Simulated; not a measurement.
# Zn2Si2Eu2, PBE: a self-consistent calculation at fixed positions

Program: an electronic-structure code (development build), plane waves with its own PAW datasets. The cell matches entry 1527808 of the Crystallography Open Database, at 1.031 times its volume per atom.

## Input

Lengths are in Å, energies in eV and positions fractional. Keys for the starting density, mixing and convergence are left out.

```yaml
crystal:
  lattice:
    - [2.173033, 3.763803, 0.0]
    - [-2.173033, 3.763803, 0.0]
    - [0.0, 0.0, 8.704257]
  atoms:
    - { symbol: Zn, position: [0.3333, 0.3334, 0.25] }
    - { symbol: Zn, position: [0.6666, 0.6667, 0.75] }
    - { symbol: Si, position: [0.3333, 0.3334, 0.75] }
    - { symbol: Si, position: [0.6666, 0.6667, 0.25] }
    - { symbol: Eu, position: [0.0, 0.0, 0.0] }
    - { symbol: Eu, position: [0.0, 0.0, 0.5] }
kpoints:
  mp_grid: { grid: [5, 5, 2], shift: [0.0, 0.0, 0.5] }
magnetization:
  spin_polarized: false
scf:
  occupations: { method: fermi_dirac }
  lower_state_search: "off"
hamiltonian:
  pseudopotentials: { kind: paw }
  xc: pbe
basis:
  ecutwfc: 420
```

## Result

- Free energy: -25432.3350 eV per cell, -4238.7225 eV per atom (its zero depends on the PAW datasets)
- Energy extrapolated to zero smearing: -25431.4125 eV per cell
- Valence electrons: 66
- k-points at the start of the run: 9
- Spin: not polarised

Electrons near each atom are the smooth valence density's integral over a sphere (radii in Å: Zn 1.40, Si 1.40, Eu 1.40). The spheres may overlap, only waves up to 11 Å⁻¹ are summed, and the values aren't ionic charges.

| Atom | Electrons |
|---|---|
| Zn 1 | 11.36 |
| Zn 2 | 11.36 |
| Si 3 | 3.23 |
| Si 4 | 3.23 |
| Eu 5 | 14.63 |
| Eu 6 | 14.63 |

Long-wave Fourier components of the smooth valence density, as its integral over the cell times exp(-iG·r), in electrons:

| h k l | d, Å | Re | Im |
|---|---|---|---|
| 0 0 2 | 4.352 | 0.59 | 0.00 |
| 0 1 0 | 3.764 | 11.6 | 0.00 |
| 1 0 0 | 3.764 | 11.6 | 0.00 |
| 1 1 0 | 3.764 | 11.6 | 0.00 |
| 0 1 1 | 3.455 | -13.0 | 0.00 |
| 0 1 -1 | 3.455 | 13.0 | 0.00 |
| 1 0 1 | 3.455 | -13.0 | 0.00 |
| 1 0 -1 | 3.455 | 13.0 | 0.00 |
| 1 1 1 | 3.455 | 13.0 | 0.00 |
| 1 1 -1 | 3.455 | -13.0 | 0.00 |
| 0 1 2 | 2.847 | 27.3 | 0.00 |
| 0 1 -2 | 2.847 | 27.3 | 0.00 |
| 1 0 2 | 2.847 | 27.3 | 0.00 |
| 1 0 -2 | 2.847 | 27.3 | 0.00 |

This state isn't known to be the ground state.
